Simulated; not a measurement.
# CaSb2O6, r2SCAN: a self-consistent calculation at fixed positions

Program: an electronic-structure code (development build), plane waves with its own PAW datasets. The cell is strained, with displaced atoms. It was generated, and needn't be a real material.

## Input

Lengths are in Å, energies in eV and positions fractional. Keys for the starting density, mixing and convergence are left out.

```yaml
crystal:
  lattice:
    - [5.123821, -0.001494, 0.005405]
    - [-2.563204, 4.434697, 0.000575]
    - [0.00518, 0.003626, 4.901271]
  atoms:
    - { symbol: Ca, position: [0.997874, 0.978344, 0.99861] }
    - { symbol: Sb, position: [0.372217, 0.718702, 0.511794] }
    - { symbol: Sb, position: [0.629816, 0.316436, 0.485879] }
    - { symbol: O, position: [0.389326, 0.993817, 0.284112] }
    - { symbol: O, position: [5.3e-05, 0.40917, 0.314591] }
    - { symbol: O, position: [0.642857, 0.621714, 0.322018] }
    - { symbol: O, position: [0.019972, 0.646367, 0.698664] }
    - { symbol: O, position: [0.671602, 0.010903, 0.737752] }
    - { symbol: O, position: [0.423545, 0.422261, 0.715026] }
kpoints:
  mp_grid: { grid: [4, 4, 4], shift: [0.0, 0.0, 0.0] }
magnetization:
  spin_polarized: false
scf:
  occupations: { method: methfessel_paxton, width: 0.0211 }
  lower_state_search: "off"
hamiltonian:
  pseudopotentials: { kind: paw }
  xc: r2scan
basis:
  ecutwfc: 500
```

## Result

- Free energy: -18229.0406 eV per cell, -2025.4490 eV per atom (its zero depends on the PAW datasets)
- Energy extrapolated to zero smearing: -18229.0406 eV per cell
- Valence electrons: 76
- k-points at the start of the run: 36
- Spin: not polarised

Electrons near each atom are the smooth valence density's integral over a sphere (radii in Å: Ca 1.40, Sb 1.40, O 0.95). The spheres may overlap, only waves up to 11 Å⁻¹ are summed, and the values aren't ionic charges.

| Atom | Electrons |
|---|---|
| Ca 1 | 8.49 |
| Sb 2 | 14.89 |
| Sb 3 | 15.19 |
| O 4 | 6.08 |
| O 5 | 5.87 |
| O 6 | 6.06 |
| O 7 | 5.87 |
| O 8 | 5.86 |
| O 9 | 5.96 |

Long-wave Fourier components of the smooth valence density, as the integral over the cell of the density times exp(-iG·r), in electrons:

| h k l | d, Å | Re | Im |
|---|---|---|---|
| 0 0 1 | 4.901 | -24.6 | 0.69 |
| 1 -1 0 | 4.438 | -8.16 | -2.38 |
| 1 0 0 | 4.435 | -11.9 | 2.57 |
| 0 1 0 | 4.434 | -5.31 | 4.17 |
| 1 0 1 | 3.293 | 18.7 | -0.54 |
| 1 -1 1 | 3.291 | 12.3 | 2.89 |
| 0 1 1 | 3.291 | 13.3 | -0.67 |
| 1 -1 -1 | 3.288 | 18.4 | -1.23 |
| 0 1 -1 | 3.286 | 16.8 | -1.29 |
| 1 0 -1 | 3.284 | 18.5 | -0.76 |
| 2 -1 0 | 2.562 | 6.09 | 2.71 |
| 1 -2 0 | 2.561 | 7.75 | 2.70 |
| 1 1 0 | 2.560 | 10.2 | 0.72 |
| 0 0 2 | 2.451 | 0.26 | 3.21 |

This state isn't known to be the ground state.
